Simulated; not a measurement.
# O2C3H6, a composed functional: a self-consistent calculation at fixed positions

Program: an electronic-structure code (development build), plane waves with its own PAW datasets. The system is an isolated atom, molecule or cluster in a periodic box.

## Input

Lengths are in Å, energies in eV and positions fractional. Keys for the starting density, mixing and convergence are left out.

```yaml
crystal:
  lattice:
    - [14.598253, 0.0, 0.0]
    - [0.0, 14.628049, 0.0]
    - [0.0, 0.0, 15.453542]
  atoms:
    - { symbol: O, position: [0.512325674, 0.594905877, 0.557517529] }
    - { symbol: C, position: [0.514134725, 0.498529144, 0.53395505] }
    - { symbol: C, position: [0.565937815, 0.437981234, 0.594613889] }
    - { symbol: C, position: [0.47404058, 0.464137933, 0.463108077] }
    - { symbol: O, position: [0.420115744, 0.525626775, 0.400278737] }
    - { symbol: H, position: [0.439740943, 0.61232945, 0.55448942] }
    - { symbol: H, position: [0.601177094, 0.38767055, 0.561820498] }
    - { symbol: H, position: [0.611538188, 0.476683755, 0.627410313] }
    - { symbol: H, position: [0.518159403, 0.405655402, 0.633037929] }
    - { symbol: H, position: [0.473435835, 0.392666208, 0.448542686] }
    - { symbol: H, position: [0.388461812, 0.477325536, 0.366962071] }
kpoints:
  mp_grid: { grid: [1, 1, 1], shift: [0.0, 0.0, 0.0] }
magnetization:
  spin_polarized: false
scf:
  occupations: { method: fermi_dirac }
  lower_state_search: "off"
hamiltonian:
  pseudopotentials: { kind: paw }
  xc: { exchange: r2scan, correlation: pbe }
basis:
  ecutwfc: 500
```

## Result

- Free energy: -1986.1102 eV per cell, -180.5555 eV per atom (its zero depends on the PAW datasets)
- Energy extrapolated to zero smearing: -1986.1102 eV per cell
- Valence electrons: 30
- k-points at the start of the run: 1
- Spin: not polarised

Electrons near each atom are the smooth valence density's integral over a sphere (radii in Å: O 0.95, C 1.06, H 0.66). The spheres may overlap, only waves up to 11 Å⁻¹ are summed, and the values aren't ionic charges.

| Atom | Electrons |
|---|---|
| O 1 | 5.83 |
| C 2 | 4.71 |
| C 3 | 4.92 |
| C 4 | 4.54 |
| O 5 | 5.84 |
| H 6 | 0.79 |
| H 7 | 0.96 |
| H 8 | 0.99 |
| H 9 | 0.96 |
| H 10 | 0.90 |
| H 11 | 1.01 |

Long-wave Fourier components of the smooth valence density, as its integral over the cell times exp(-iG·r), in electrons:

| h k l | d, Å | Re | Im |
|---|---|---|---|
| 0 0 1 | 15.454 | -26.0 | 1.81 |
| 0 1 0 | 14.628 | -27.1 | 0.64 |
| 1 0 0 | 14.598 | -27.6 | -0.83 |
| 0 1 1 | 10.623 | 23.8 | -1.88 |
| 0 1 -1 | 10.623 | 23.1 | 0.31 |
| 1 0 1 | 10.612 | 20.0 | -1.27 |
| 1 0 -1 | 10.612 | 28.0 | 2.57 |
| 1 1 0 | 10.333 | 26.0 | 0.23 |
| 1 -1 0 | 10.333 | 23.7 | 1.84 |
| 1 1 1 | 8.590 | -18.9 | 1.68 |
| 1 1 -1 | 8.590 | -26.2 | -1.49 |
| 1 -1 1 | 8.590 | -16.8 | -0.84 |
| 1 -1 -1 | 8.590 | -24.6 | -2.65 |
| 0 0 2 | 7.727 | 16.0 | -3.20 |

This state isn't known to be the ground state.
